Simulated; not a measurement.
# Ti2Se4, r2SCAN: a self-consistent calculation at fixed positions

Program: an electronic-structure code (development build), plane waves with its own PAW datasets. The cell is strained, with displaced atoms. It was generated, and needn't be a real material.

## Input

Lengths are in Å, energies in eV and positions fractional. Keys for the starting density, mixing and convergence are left out.

```yaml
crystal:
  lattice:
    - [5.383642, 3.103231, 0.000544]
    - [-1.795847, 3.105482, 0.000707]
    - [3.589606, 0.00018, 6.087753]
  atoms:
    - { symbol: Ti, position: [0.042596, 0.067309, 0.986518] }
    - { symbol: Ti, position: [0.470153, 0.570489, 0.070415] }
    - { symbol: Se, position: [0.059321, 0.680348, 0.247349] }
    - { symbol: Se, position: [0.571344, 0.088193, 0.226479] }
    - { symbol: Se, position: [0.487442, 0.805882, 0.744339] }
    - { symbol: Se, position: [0.959148, 0.421468, 0.750646] }
kpoints:
  mp_grid: { grid: [3, 5, 3], shift: [0.5, 0.5, 0.0] }
magnetization:
  spin_polarized: false
scf:
  occupations: { method: fermi_dirac }
  lower_state_search: "off"
hamiltonian:
  pseudopotentials: { kind: paw }
  xc: r2scan
basis:
  ecutwfc: 500
```

## Result

- Free energy: -26927.5617 eV per cell, -4487.9269 eV per atom (its zero depends on the PAW datasets)
- Energy extrapolated to zero smearing: -26927.5542 eV per cell
- Valence electrons: 88
- k-points at the start of the run: 23
- Spin: not polarised

Electrons near each atom are the smooth valence density's integral over a sphere (radii in Å: Ti 1.40, Se 1.40). The spheres may overlap, only waves up to 11 Å⁻¹ are summed, and the values aren't ionic charges.

| Atom | Electrons |
|---|---|
| Ti 1 | 10.84 |
| Ti 2 | 11.30 |
| Se 3 | 15.27 |
| Se 4 | 15.38 |
| Se 5 | 15.00 |
| Se 6 | 15.02 |

Long-wave Fourier components of the smooth valence density, as the integral over the cell of the density times exp(-iG·r), in electrons:

| h k l | d, Å | Re | Im |
|---|---|---|---|
| 0 0 1 | 6.088 | 21.4 | -3.29 |
| 1 0 1 | 5.535 | -2.53 | 0.61 |
| 1 0 0 | 5.534 | -0.21 | -1.10 |
| 0 1 0 | 3.442 | -1.24 | 10.2 |
| 0 1 -1 | 3.441 | 1.06 | 6.32 |
| 1 0 2 | 3.398 | 2.50 | 5.35 |
| 1 0 -1 | 3.398 | 1.37 | -5.91 |
| 1 -1 1 | 3.109 | -8.79 | 6.15 |
| 2 0 1 | 3.107 | -8.57 | 0.45 |
| 1 1 0 | 3.105 | -5.02 | -4.41 |
| 0 0 2 | 3.044 | -31.7 | -8.70 |
| 1 -1 0 | 2.769 | -20.1 | 8.68 |
| 1 -1 2 | 2.768 | 44.7 | 0.34 |
| 2 0 2 | 2.768 | -23.3 | -0.44 |

This state isn't known to be the ground state.
